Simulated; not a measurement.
# C5NO2H5, a composed functional: a self-consistent calculation at fixed positions

Program: an electronic-structure code (development build), plane waves with its own PAW datasets. The system is an isolated atom, molecule or cluster in a periodic box.

## Input

Lengths are in Å, energies in eV and positions fractional. Keys for the starting density, mixing and convergence are left out.

```yaml
crystal:
  lattice:
    - [14.447729, 0.0, 0.0]
    - [0.0, 12.960117, 0.0]
    - [0.0, 0.0, 14.056394]
  atoms:
    - { symbol: C, position: [0.453376249, 0.486877552, 0.572032814] }
    - { symbol: C, position: [0.533918109, 0.419558979, 0.592901619] }
    - { symbol: C, position: [0.611941646, 0.411497922, 0.531360631] }
    - { symbol: "N", position: [0.610703344, 0.46643928, 0.456803029] }
    - { symbol: C, position: [0.538641816, 0.527420653, 0.423818509] }
    - { symbol: C, position: [0.460899516, 0.55111887, 0.488883482] }
    - { symbol: O, position: [0.383639249, 0.602719156, 0.458232563] }
    - { symbol: O, position: [0.551739238, 0.59576499, 0.341399393] }
    - { symbol: H, position: [0.399317298, 0.486548845, 0.616987301] }
    - { symbol: H, position: [0.530210803, 0.371619695, 0.658600607] }
    - { symbol: H, position: [0.667847848, 0.370277866, 0.555758007] }
    - { symbol: H, position: [0.332152152, 0.56479031, 0.464805293] }
    - { symbol: H, position: [0.603243711, 0.629722134, 0.346303461] }
kpoints:
  mp_grid: { grid: [1, 1, 1], shift: [0.0, 0.0, 0.0] }
magnetization:
  spin_polarized: false
scf:
  occupations: { method: fermi_dirac }
  lower_state_search: "off"
hamiltonian:
  pseudopotentials: { kind: paw }
  xc: { exchange: r2scan, correlation: pbe }
basis:
  ecutwfc: 500
```

## Result

- Free energy: -2856.7457 eV per cell, -219.7497 eV per atom (its zero depends on the PAW datasets)
- Energy extrapolated to zero smearing: -2856.7457 eV per cell
- Valence electrons: 42
- k-points at the start of the run: 1
- Spin: not polarised

Electrons near each atom are the smooth valence density's integral over a sphere (radii in Å: C 1.06, N 1.02, O 0.95, H 0.66). The spheres may overlap, only waves up to 11 Å⁻¹ are summed, and the values aren't ionic charges.

| Atom | Electrons |
|---|---|
| C 1 | 4.58 |
| C 2 | 4.48 |
| C 3 | 5.06 |
| N 4 | 5.56 |
| C 5 | 4.59 |
| C 6 | 4.76 |
| O 7 | 6.11 |
| O 8 | 6.03 |
| H 9 | 0.99 |
| H 10 | 0.85 |
| H 11 | 0.96 |
| H 12 | 1.26 |
| H 13 | 1.36 |

Long-wave Fourier components of the smooth valence density, as its integral over the cell times exp(-iG·r), in electrons:

| h k l | d, Å | Re | Im |
|---|---|---|---|
| 1 0 0 | 14.448 | -35.5 | 3.56 |
| 0 0 1 | 14.056 | -35.2 | -4.64 |
| 0 1 0 | 12.960 | -36.2 | 3.17 |
| 1 0 1 | 10.075 | 30.9 | 1.65 |
| 1 0 -1 | 10.075 | 27.9 | -6.15 |
| 1 1 0 | 9.647 | 35.1 | -5.94 |
| 1 -1 0 | 9.647 | 26.4 | -0.24 |
| 0 1 1 | 9.528 | 37.3 | 1.91 |
| 0 1 -1 | 9.528 | 23.8 | -5.68 |
| 1 1 1 | 7.954 | -37.8 | 1.57 |
| 1 1 -1 | 7.954 | -22.7 | 5.93 |
| 1 -1 1 | 7.954 | -16.6 | -3.78 |
| 1 -1 -1 | 7.954 | -25.5 | 4.52 |
| 2 0 0 | 7.224 | 19.9 | -5.71 |

This state isn't known to be the ground state.
